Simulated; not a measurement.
# Zr2Au, a composed functional: a self-consistent calculation at fixed positions

Program: an electronic-structure code (development build), plane waves with its own PAW datasets. The cell is a known structure type with other elements put in, at an estimated volume. It was generated, and needn't be a real material.

## Input

Lengths are in Å, energies in eV and positions fractional. Keys for the starting density, mixing and convergence are left out.

```yaml
crystal:
  lattice:
    - [0.0, 3.117429, 0.0]
    - [3.117429, 0.0, 0.0]
    - [1.558714, 1.558714, -5.59905]
  atoms:
    - { symbol: Zr, position: [0.34, 0.34, 0.32] }
    - { symbol: Zr, position: [0.66, 0.66, 0.68] }
    - { symbol: Au, position: [0.0, 0.0, 0.0] }
kpoints:
  mp_grid: { grid: [6, 6, 3], shift: [0.0, 0.0, 0.5] }
magnetization:
  spin_polarized: false
scf:
  occupations: { method: fermi_dirac, width: 0.0133 }
  lower_state_search: "off"
hamiltonian:
  pseudopotentials: { kind: paw }
  xc: { exchange: r2scan, correlation: pbe }
basis:
  ecutwfc: 500
```

## Result

- Free energy: -21551.3201 eV per cell, -7183.7734 eV per atom (its zero depends on the PAW datasets)
- Energy extrapolated to zero smearing: -21551.3193 eV per cell
- Valence electrons: 43
- k-points at the start of the run: 34
- Spin: not polarised

Electrons near each atom are the smooth valence density's integral over a sphere (radii in Å: Zr 1.40, Au 1.40). The spheres may overlap, only waves up to 11 Å⁻¹ are summed, and the values aren't ionic charges.

| Atom | Electrons |
|---|---|
| Zr 1 | 10.24 |
| Zr 2 | 10.24 |
| Au 3 | 18.22 |

Long-wave Fourier components of the smooth valence density, as its integral over the cell times exp(-iG·r), in electrons:

| h k l | d, Å | Re | Im |
|---|---|---|---|
| 0 0 1 | 5.599 | 8.13 | 0.00 |
| 0 1 0 | 3.003 | 5.43 | 0.00 |
| 0 1 1 | 3.003 | 5.43 | 0.00 |
| 1 0 0 | 3.003 | 5.43 | 0.00 |
| 1 0 1 | 3.003 | 5.43 | 0.00 |
| 0 0 2 | 2.800 | 4.20 | 0.00 |
| 0 1 2 | 2.393 | 17.7 | 0.00 |
| 1 0 2 | 2.393 | 17.7 | 0.00 |
| 0 1 -1 | 2.393 | 17.7 | 0.00 |
| 1 0 -1 | 2.393 | 17.7 | 0.00 |
| 1 1 1 | 2.204 | 15.7 | 0.00 |
| 1 -1 0 | 2.204 | 15.7 | 0.00 |
| 1 1 0 | 2.051 | 4.59 | 0.00 |
| 1 1 2 | 2.051 | 4.59 | 0.00 |

This state isn't known to be the ground state.
